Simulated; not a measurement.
# Ba2O6TbSb, PBEsol +U: a self-consistent calculation at fixed positions

Program: an electronic-structure code (development build), plane waves with its own PAW datasets. The cell is strained, with displaced atoms. It was generated, and needn't be a real material.

## Input

Lengths are in Å, energies in eV and positions fractional. Keys for the starting density, mixing and convergence are left out.

```yaml
crystal:
  lattice:
    - [0.023604, 4.222684, 4.321721]
    - [4.346015, -0.020674, 4.366]
    - [4.266351, 4.187299, 0.058989]
  atoms:
    - { symbol: Ba, position: [0.249951, 0.244467, 0.255464] }
    - { symbol: Ba, position: [0.743418, 0.751514, 0.752001] }
    - { symbol: O, position: [0.763664, 0.232508, 0.23717] }
    - { symbol: O, position: [0.234221, 0.767468, 0.234657] }
    - { symbol: O, position: [0.233985, 0.765623, 0.764199] }
    - { symbol: O, position: [0.762731, 0.232904, 0.771858] }
    - { symbol: O, position: [0.244527, 0.238971, 0.76112] }
    - { symbol: O, position: [0.761831, 0.7666, 0.234514] }
    - { symbol: Tb, position: [0.503075, 0.497885, 0.4968], spin: 6.0 }
    - { symbol: Sb, position: [0.998297, 0.003883, 0.000963] }
kpoints:
  mp_grid: { grid: [4, 4, 4], shift: [0.0, 0.0, 0.0] }
magnetization:
  spin_polarized: true
scf:
  occupations: { method: tetrahedron }
hamiltonian:
  pseudopotentials: { kind: paw }
  xc: pbesol
  hubbard:
    projectors: all-electron-ortho-atomic
    sites: [{ species: Tb, l: f, u_eff: 5.47 }]
    double_counting: amf
basis:
  ecutwfc: 420
```

## Result

- Free energy: -31351.7913 eV per cell, -3135.1791 eV per atom (its zero depends on the PAW datasets)
- Valence electrons: 90
- k-points at the start of the run: 36
- Spin: collinear, with every site's spin moment under 0.01 μB

Electrons near each atom are the smooth valence density's integral over a sphere (radii in Å: Ba 1.40, O 0.95, Tb 1.40, Sb 1.40). The spheres may overlap, only waves up to 11 Å⁻¹ are summed, and the values aren't ionic charges.

| Atom | Electrons |
|---|---|
| Ba 1 | 7.34 |
| Ba 2 | 7.34 |
| O 3 | 5.68 |
| O 4 | 5.69 |
| O 5 | 5.65 |
| O 6 | 5.70 |
| O 7 | 5.65 |
| O 8 | 5.66 |
| Tb 9 | 16.95 |
| Sb 10 | 13.84 |

Eigenvalues of the Hubbard occupation matrices (spin up; spin down):

- Tb 9 4f: 0.01 0.01 0.02 1.00 1.00 1.00 1.00; 0.01 0.02 0.02 1.00 1.00 1.00 1.00

Long-wave Fourier components of the smooth valence density, as the integral over the cell of the density times exp(-iG·r), in electrons:

| h k l | d, Å | Re | Im |
|---|---|---|---|
| 0 1 0 | 4.990 | 0.09 | -0.47 |
| 1 1 1 | 4.958 | -0.62 | -0.44 |
| 1 0 0 | 4.923 | -1.15 | 0.41 |
| 0 0 1 | 4.869 | -0.49 | -0.38 |
| 1 1 0 | 4.313 | 24.8 | 0.01 |
| 0 1 1 | 4.293 | 24.8 | -0.02 |
| 1 0 1 | 4.215 | 24.8 | 0.17 |
| 1 2 1 | 3.080 | 18.8 | 0.22 |
| 1 -1 0 | 3.028 | 18.5 | -0.15 |
| 2 1 1 | 3.020 | 18.3 | 0.64 |
| 0 1 -1 | 3.009 | 18.4 | 0.21 |
| 1 0 -1 | 3.007 | 18.2 | 0.46 |
| 1 1 2 | 2.988 | 18.2 | 0.24 |
| 1 2 0 | 2.612 | -2.48 | -0.26 |

This state isn't known to be the ground state. An open f shell has many self-consistent states, and a run often ends in a higher one.
